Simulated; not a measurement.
# O8S2Li2K2, PBE: a self-consistent calculation at fixed positions

Program: an electronic-structure code (development build), plane waves with its own PAW datasets. The cell is a slab in vacuum. It was generated, and needn't be a real material.

## Input

Lengths are in Å, energies in eV and positions fractional. Keys for the starting density, mixing and convergence are left out.

```yaml
crystal:
  lattice:
    - [5.173459, 0.0, 0.0]
    - [-2.534314, 4.465571, 0.0]
    - [0.0, 0.0, 15.735658]
  atoms:
    - { symbol: O, position: [0.593224, 0.929295, 0.292598] }
    - { symbol: O, position: [0.639133, 0.583409, 0.013615] }
    - { symbol: O, position: [0.042306, 0.65518, 0.286805] }
    - { symbol: O, position: [0.418396, 0.043627, 0.011301] }
    - { symbol: O, position: [0.310986, 0.357189, 0.284633] }
    - { symbol: O, position: [0.920265, 0.350187, 0.012814] }
    - { symbol: S, position: [0.277152, 0.647609, 0.264204] }
    - { symbol: S, position: [0.609705, 0.319675, 0.535824] }
    - { symbol: Li, position: [0.31892, 0.664883, 0.037757] }
    - { symbol: Li, position: [0.632131, 0.308193, 0.313976] }
    - { symbol: K, position: [0.984113, 0.999402, 0.418145] }
    - { symbol: K, position: [0.971563, 0.982335, 0.153631] }
    - { symbol: O, position: [0.305786, 0.648957, 0.173529] }
    - { symbol: O, position: [0.599694, 0.307597, 0.445736] }
kpoints:
  mp_grid: { grid: [4, 4, 1], shift: [0.5, 0.0, 0.0] }
magnetization:
  spin_polarized: false
scf:
  occupations: { method: fermi_dirac }
  lower_state_search: "off"
hamiltonian:
  pseudopotentials: { kind: paw }
  xc: pbe
basis:
  ecutwfc: 420
```

## Result

- Free energy: -9816.7207 eV per cell, -701.1943 eV per atom (its zero depends on the PAW datasets)
- Energy extrapolated to zero smearing: -9816.4154 eV per cell
- Valence electrons: 84
- k-points at the start of the run: 8
- Spin: not polarised

Electrons near each atom are the smooth valence density's integral over a sphere (radii in Å: O 0.95, S 1.32, Li 1.40, K 1.40). The spheres may overlap, only waves up to 11 Å⁻¹ are summed, and the values aren't ionic charges.

| Atom | Electrons |
|---|---|
| O 1 | 5.79 |
| O 2 | 5.18 |
| O 3 | 6.25 |
| O 4 | 5.20 |
| O 5 | 5.80 |
| O 6 | 5.17 |
| S 7 | 10.39 |
| S 8 | 6.50 |
| Li 9 | 3.67 |
| Li 10 | 3.62 |
| K 11 | 7.82 |
| K 12 | 7.82 |
| O 13 | 6.02 |
| O 14 | 5.97 |

Long-wave Fourier components of the smooth valence density, as its integral over the cell times exp(-iG·r), in electrons:

| h k l | d, Å | Re | Im |
|---|---|---|---|
| 0 0 1 | 15.736 | 3.80 | -45.2 |
| 0 0 2 | 7.868 | 4.27 | 2.90 |
| 0 0 3 | 5.245 | 13.0 | 2.22 |
| 1 0 0 | 4.499 | -3.99 | -1.01 |
| 0 1 0 | 4.466 | -1.67 | -1.26 |
| 1 -1 0 | 4.454 | -2.01 | -1.48 |
| 1 0 1 | 4.326 | -7.13 | -7.54 |
| 1 0 -1 | 4.326 | 9.16 | -2.96 |
| 0 1 1 | 4.296 | 4.01 | 8.46 |
| 0 1 -1 | 4.296 | -10.1 | 9.73 |
| 1 -1 1 | 4.285 | 2.68 | 8.11 |
| 1 -1 -1 | 4.285 | -11.9 | 8.78 |
| 0 0 4 | 3.934 | 20.9 | -5.84 |
| 1 0 2 | 3.906 | -8.99 | 12.7 |

This state isn't known to be the ground state.
